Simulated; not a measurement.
# Tl2RhGePd4, r2SCAN: a self-consistent calculation at fixed positions

Program: an electronic-structure code (development build), plane waves with its own PAW datasets. The cell is a known structure type with other elements put in, at an estimated volume. It was generated, and needn't be a real material.

## Input

Lengths are in Å, energies in eV and positions fractional. Keys for the starting density, mixing and convergence are left out.

```yaml
crystal:
  lattice:
    - [-3.707145, 3.707145, 3.073324]
    - [3.707145, -3.707145, 3.073324]
    - [3.707145, 3.707145, -3.073324]
  atoms:
    - { symbol: Tl, position: [0.5, 0.0, 0.5] }
    - { symbol: Tl, position: [0.0, 0.5, 0.5] }
    - { symbol: Rh, position: [0.5, 0.5, 0.0] }
    - { symbol: Ge, position: [0.0, 0.0, 0.0] }
    - { symbol: Pd, position: [0.40448, 0.40448, 0.34576] }
    - { symbol: Pd, position: [0.59552, 0.94128, 0.0] }
    - { symbol: Pd, position: [0.05872, 0.05872, 0.65424] }
    - { symbol: Pd, position: [0.94128, 0.59552, 0.0] }
kpoints:
  mp_grid: { grid: [4, 4, 4], shift: [0.5, 0.5, 0.5] }
magnetization:
  spin_polarized: false
scf:
  occupations: { method: gaussian, width: 0.1544 }
  lower_state_search: "off"
hamiltonian:
  pseudopotentials: { kind: paw }
  xc: r2scan
basis:
  ecutwfc: 500
```

## Result

- Free energy: -61576.2281 eV per cell, -7697.0285 eV per atom (its zero depends on the PAW datasets)
- Energy extrapolated to zero smearing: -61576.1985 eV per cell
- Valence electrons: 129
- k-points at the start of the run: 11
- Spin: not polarised

Electrons near each atom are the smooth valence density's integral over a sphere (radii in Å: Tl 1.40, Rh 1.40, Ge 1.40, Pd 1.40). The spheres may overlap, only waves up to 11 Å⁻¹ are summed, and the values aren't ionic charges.

| Atom | Electrons |
|---|---|
| Tl 1 | 11.26 |
| Tl 2 | 11.26 |
| Rh 3 | 16.30 |
| Ge 4 | 13.48 |
| Pd 5 | 17.31 |
| Pd 6 | 17.31 |
| Pd 7 | 17.31 |
| Pd 8 | 17.31 |

Long-wave Fourier components of the smooth valence density, as its integral over the cell times exp(-iG·r), in electrons:

| h k l | d, Å | Re | Im |
|---|---|---|---|
| 0 0 1 | 5.243 | 19.5 | 0.00 |
| 1 -1 0 | 5.243 | 19.5 | 0.00 |
| 0 1 0 | 4.732 | 1.01 | 0.00 |
| 0 1 -1 | 4.732 | 1.01 | 0.00 |
| 1 0 0 | 4.732 | 1.01 | 0.00 |
| 1 0 -1 | 4.732 | 1.01 | 0.00 |
| 1 -1 1 | 3.707 | 9.71 | 0.00 |
| 1 -1 -1 | 3.707 | 9.71 | 0.00 |
| 1 1 -1 | 3.073 | -11.4 | 0.00 |
| 0 1 1 | 2.918 | -2.36 | 33.2 |
| 0 1 -2 | 2.918 | -2.36 | 33.2 |
| 1 0 1 | 2.918 | -2.36 | 33.2 |
| 1 0 -2 | 2.918 | -2.36 | 33.2 |
| 1 -2 0 | 2.918 | -2.36 | 33.2 |

This state isn't known to be the ground state.
